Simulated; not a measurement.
# CsIO3, PBE: a self-consistent calculation at fixed positions

Program: an electronic-structure code (development build), plane waves with its own PAW datasets. The cell is a slab in vacuum. It was generated, and needn't be a real material.

## Input

Lengths are in Å, energies in eV and positions fractional. Keys for the starting density, mixing and convergence are left out.

```yaml
crystal:
  lattice:
    - [4.427075, 0.0, 0.0]
    - [0.025362, 4.344994, 0.0]
    - [0.0, 0.0, 19.82449771]
  atoms:
    - { symbol: Cs, position: [0.317786, 0.305915, 0.54965042] }
    - { symbol: I, position: [0.792943, 0.798249, 0.42876244] }
    - { symbol: O, position: [0.383803, 0.809114, 0.43300859] }
    - { symbol: O, position: [0.796929, 0.39524, 0.43073278] }
    - { symbol: O, position: [0.8185, 0.764472, 0.57123756] }
kpoints:
  mp_grid: { grid: [4, 4, 1], shift: [0.0, 0.5, 0.0] }
magnetization:
  spin_polarized: true
scf:
  occupations: { method: fermi_dirac }
hamiltonian:
  pseudopotentials: { kind: paw }
  xc: pbe
efield:
  axis: 3
  dipole_correction: true
  amplitude: -0.198
basis:
  ecutwfc: 420
```

## Result

- Free energy: -14879.7621 eV per cell, -2975.9524 eV per atom (its zero depends on the PAW datasets)
- Energy extrapolated to zero smearing: -14879.7050 eV per cell
- Valence electrons: 44
- k-points at the start of the run: 8
- Spin: collinear
- Total spin moment of the cell: about 0.9 μB

Electrons near each atom are the smooth valence density's integral over a sphere (radii in Å: Cs 1.40, I 1.40, O 0.95). The spheres may overlap, only waves up to 11 Å⁻¹ are summed, and the values aren't ionic charges. The spin moments are the program's own, from other spheres that don't overlap.

| Atom | Electrons | Spin moment, μB |
|---|---|---|
| Cs 1 | 6.70 | 0.01 |
| I 2 | 15.75 | 0.01 |
| O 3 | 5.70 | -0.04 |
| O 4 | 5.77 | -0.04 |
| O 5 | 5.30 | 0.95 |

Long-wave Fourier components of the smooth valence density, as its integral over the cell times exp(-iG·r), in electrons:

| h k l | d, Å | Re | Im |
|---|---|---|---|
| 0 0 1 | 19.825 | -39.7 | -6.89 |
| 0 0 2 | 9.912 | 27.9 | 12.0 |
| 0 0 3 | 6.608 | -12.0 | -14.1 |
| 0 0 4 | 4.956 | -3.84 | 12.9 |
| 1 0 0 | 4.427 | 1.05 | 13.8 |
| 0 1 0 | 4.345 | 0.24 | 14.1 |
| 1 0 1 | 4.321 | 4.38 | -12.3 |
| 1 0 -1 | 4.321 | -6.00 | -12.0 |
| 0 1 1 | 4.244 | 4.74 | -13.4 |
| 0 1 -1 | 4.244 | -5.02 | -11.5 |
| 1 0 2 | 4.042 | -8.91 | 7.82 |
| 1 0 -2 | 4.042 | 9.25 | 7.36 |
| 0 1 2 | 3.979 | -8.72 | 9.58 |
| 0 1 -2 | 3.979 | 8.44 | 6.32 |

This state isn't known to be the ground state.
